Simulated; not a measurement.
# Sr2Zn2S2O2, r2SCAN: a self-consistent calculation at fixed positions

Program: an electronic-structure code (development build), plane waves with its own PAW datasets. The cell is a known structure type with other elements put in, at an estimated volume. It was generated, and needn't be a real material.

## Input

Lengths are in Å, energies in eV and positions fractional. Keys for the starting density, mixing and convergence are left out.

```yaml
crystal:
  lattice:
    - [3.91048, 0.0, 0.0]
    - [1.95524, -6.343636, 0.0]
    - [0.0, 0.0, -6.038103]
  atoms:
    - { symbol: Sr, position: [0.39205, 0.2159, 0.75] }
    - { symbol: Sr, position: [0.60795, 0.7841, 0.25] }
    - { symbol: Zn, position: [0.09778, 0.80444, 0.75] }
    - { symbol: Zn, position: [0.90222, 0.19556, 0.25] }
    - { symbol: S, position: [0.69394, 0.61212, 0.75] }
    - { symbol: S, position: [0.30606, 0.38788, 0.25] }
    - { symbol: O, position: [0.0, 0.0, 0.0] }
    - { symbol: O, position: [0.0, 0.0, 0.5] }
kpoints:
  mp_grid: { grid: [5, 3, 3], shift: [0.0, 0.5, 0.0] }
magnetization:
  spin_polarized: false
scf:
  occupations: { method: cold, width: 0.0543 }
  lower_state_search: "off"
hamiltonian:
  pseudopotentials: { kind: paw }
  xc: r2scan
basis:
  ecutwfc: 500
```

## Result

- Free energy: -16721.2493 eV per cell, -2090.1562 eV per atom (its zero depends on the PAW datasets)
- Energy extrapolated to zero smearing: -16721.2493 eV per cell
- Valence electrons: 68
- k-points at the start of the run: 16
- Spin: not polarised

Electrons near each atom are the smooth valence density's integral over a sphere (radii in Å: Sr 1.40, Zn 1.40, S 1.32, O 0.95). The spheres may overlap, only waves up to 11 Å⁻¹ are summed, and the values aren't ionic charges.

| Atom | Electrons |
|---|---|
| Sr 1 | 7.97 |
| Sr 2 | 7.97 |
| Zn 3 | 11.79 |
| Zn 4 | 11.79 |
| S 5 | 5.44 |
| S 6 | 5.44 |
| O 7 | 5.69 |
| O 8 | 5.69 |

Long-wave Fourier components of the smooth valence density, as the integral over the cell of the density times exp(-iG·r), in electrons:

| h k l | d, Å | Re | Im |
|---|---|---|---|
| 0 1 0 | 6.344 | 14.3 | 0.00 |
| 0 1 1 | 4.374 | -11.3 | 0.00 |
| 0 1 -1 | 4.374 | 11.3 | 0.00 |
| 1 0 0 | 3.737 | 14.0 | 0.00 |
| 1 1 0 | 3.737 | 14.0 | 0.00 |
| 1 0 1 | 3.178 | 10.6 | 0.00 |
| 1 0 -1 | 3.178 | -10.6 | 0.00 |
| 1 1 1 | 3.178 | -10.6 | 0.00 |
| 1 1 -1 | 3.178 | 10.6 | 0.00 |
| 0 2 0 | 3.172 | -12.0 | 0.00 |
| 0 0 2 | 3.019 | -22.2 | 0.00 |
| 1 2 0 | 2.871 | 12.7 | 0.00 |
| 1 -1 0 | 2.871 | 12.7 | 0.00 |
| 0 2 1 | 2.808 | -1.94 | 0.00 |

This state isn't known to be the ground state.
